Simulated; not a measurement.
# Zr2Fe2Y, a composed functional: a self-consistent calculation at fixed positions

Program: an electronic-structure code (development build), plane waves with its own PAW datasets. The cell is a known structure type with other elements put in, at an estimated volume. It was generated, and needn't be a real material.

## Input

Lengths are in Å, energies in eV and positions fractional. Keys for the starting density, mixing and convergence are left out.

```yaml
crystal:
  lattice:
    - [0.0, 3.964101, 0.0]
    - [3.964101, 0.0, 0.0]
    - [1.98205, 1.98205, -5.281932]
  atoms:
    - { symbol: Zr, position: [0.375, 0.375, 0.25] }
    - { symbol: Zr, position: [0.625, 0.625, 0.75] }
    - { symbol: Fe, position: [0.75, 0.25, 0.5] }
    - { symbol: Fe, position: [0.25, 0.75, 0.5] }
    - { symbol: "Y", position: [0.0, 0.0, 0.0] }
kpoints:
  mp_grid: { grid: [5, 5, 4], shift: [0.5, 0.5, 0.0] }
magnetization:
  spin_polarized: false
scf:
  occupations: { method: fermi_dirac, width: 0.0379 }
  lower_state_search: "off"
hamiltonian:
  pseudopotentials: { kind: paw }
  xc: { exchange: r2scan, correlation: pbe }
basis:
  ecutwfc: 500
```

## Result

- Free energy: -21214.7504 eV per cell, -4242.9501 eV per atom (its zero depends on the PAW datasets)
- Energy extrapolated to zero smearing: -21214.7362 eV per cell
- Valence electrons: 67
- k-points at the start of the run: 33
- Spin: not polarised

Electrons near each atom are the smooth valence density's integral over a sphere (radii in Å: Zr 1.40, Fe 1.40, Y 1.40). The spheres may overlap, only waves up to 11 Å⁻¹ are summed, and the values aren't ionic charges.

| Atom | Electrons |
|---|---|
| Zr 1 | 10.75 |
| Zr 2 | 10.75 |
| Fe 3 | 16.33 |
| Fe 4 | 16.33 |
| Y 5 | 9.05 |

Long-wave Fourier components of the smooth valence density, as its integral over the cell times exp(-iG·r), in electrons:

| h k l | d, Å | Re | Im |
|---|---|---|---|
| 0 0 1 | 5.282 | -20.3 | 0.00 |
| 0 1 0 | 3.711 | -3.93 | 0.00 |
| 0 1 1 | 3.711 | -3.93 | 0.00 |
| 1 0 0 | 3.711 | -3.93 | 0.00 |
| 1 0 1 | 3.711 | -3.93 | 0.00 |
| 1 -1 0 | 2.803 | -6.40 | 0.00 |
| 1 1 1 | 2.803 | -6.40 | 0.00 |
| 0 0 2 | 2.641 | 15.5 | 0.00 |
| 0 1 -1 | 2.633 | 11.6 | 0.00 |
| 1 0 -1 | 2.633 | 11.6 | 0.00 |
| 0 1 2 | 2.633 | 11.6 | 0.00 |
| 1 0 2 | 2.633 | 11.6 | 0.00 |
| 1 1 0 | 2.476 | 24.2 | 0.00 |
| 1 1 2 | 2.476 | 24.2 | 0.00 |

This state isn't known to be the ground state.
